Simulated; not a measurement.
# SnOYb3, a composed functional: a self-consistent calculation at fixed positions

Program: an electronic-structure code (development build), plane waves with its own PAW datasets. The cell is strained, with displaced atoms. It was generated, and needn't be a real material.

## Input

Lengths are in Å, energies in eV and positions fractional. Keys for the starting density, mixing and convergence are left out.

```yaml
crystal:
  lattice:
    - [4.834237, 3.1e-05, -1.5e-05]
    - [3.1e-05, 4.834244, 8.0e-06]
    - [-1.5e-05, 8.0e-06, 4.834364]
  atoms:
    - { symbol: Sn, position: [0.975813, 0.00137, 0.015272] }
    - { symbol: O, position: [0.517715, 0.487806, 0.502629] }
    - { symbol: Yb, position: [0.997938, 0.494635, 0.525552] }
    - { symbol: Yb, position: [0.495876, 0.994687, 0.494662] }
    - { symbol: Yb, position: [0.521087, 0.493549, 0.990095] }
kpoints:
  mp_grid: { grid: [2, 2, 2], shift: [0, 0, 0] }
magnetization:
  spin_polarized: false
scf:
  occupations: { method: fermi_dirac }
hamiltonian:
  pseudopotentials: { kind: paw }
  xc:
    exchange: hjs_pbesol
    correlation: pbesol
    exx: { coeff: 0.223, omega: 0.184 }
basis:
  ecutwfc: 420
```

## Result

The hybrid ran on the mesh above. Its free energy and density were then corrected to a 4×4×4 mesh, by adding the change that a PBEsol run showed between the two meshes.

- Free energy: -47648.1378 eV per cell, -9529.6276 eV per atom (its zero depends on the PAW datasets)
- Valence electrons: 92
- k-points at the start of the run: 8
- Spin: not polarised

Electrons near each atom are the smooth valence density's integral over a sphere (radii in Å: Sn 1.40, O 0.95, Yb 1.40). The spheres may overlap, only waves up to 11 Å⁻¹ are summed, and the values aren't ionic charges.

| Atom | Electrons |
|---|---|
| Sn 1 | 12.35 |
| O 2 | 5.69 |
| Yb 3 | 22.18 |
| Yb 4 | 22.17 |
| Yb 5 | 22.18 |

Long-wave Fourier components of the smooth valence density, as its integral over the cell times exp(-iG·r), in electrons:

| h k l | d, Å | Re | Im |
|---|---|---|---|
| 0 0 1 | 4.834 | -14.3 | 2.85 |
| 0 1 0 | 4.834 | -14.4 | -1.35 |
| 1 0 0 | 4.834 | -14.4 | 4.75 |
| 1 0 -1 | 3.418 | -3.47 | 2.02 |
| 0 1 1 | 3.418 | -3.84 | -5.91 |
| 0 1 -1 | 3.418 | -4.16 | 5.06 |
| 1 0 1 | 3.418 | -3.59 | 4.79 |
| 1 1 0 | 3.418 | -3.87 | -2.37 |
| 1 -1 0 | 3.418 | -4.23 | -2.00 |
| 1 1 -1 | 2.791 | 50.0 | 3.12 |
| 1 1 1 | 2.791 | 50.6 | -0.21 |
| 1 -1 -1 | 2.791 | 50.0 | 0.55 |
| 1 -1 1 | 2.791 | 50.5 | -2.81 |
| 0 0 2 | 2.417 | 52.4 | -3.16 |

This state isn't known to be the ground state.
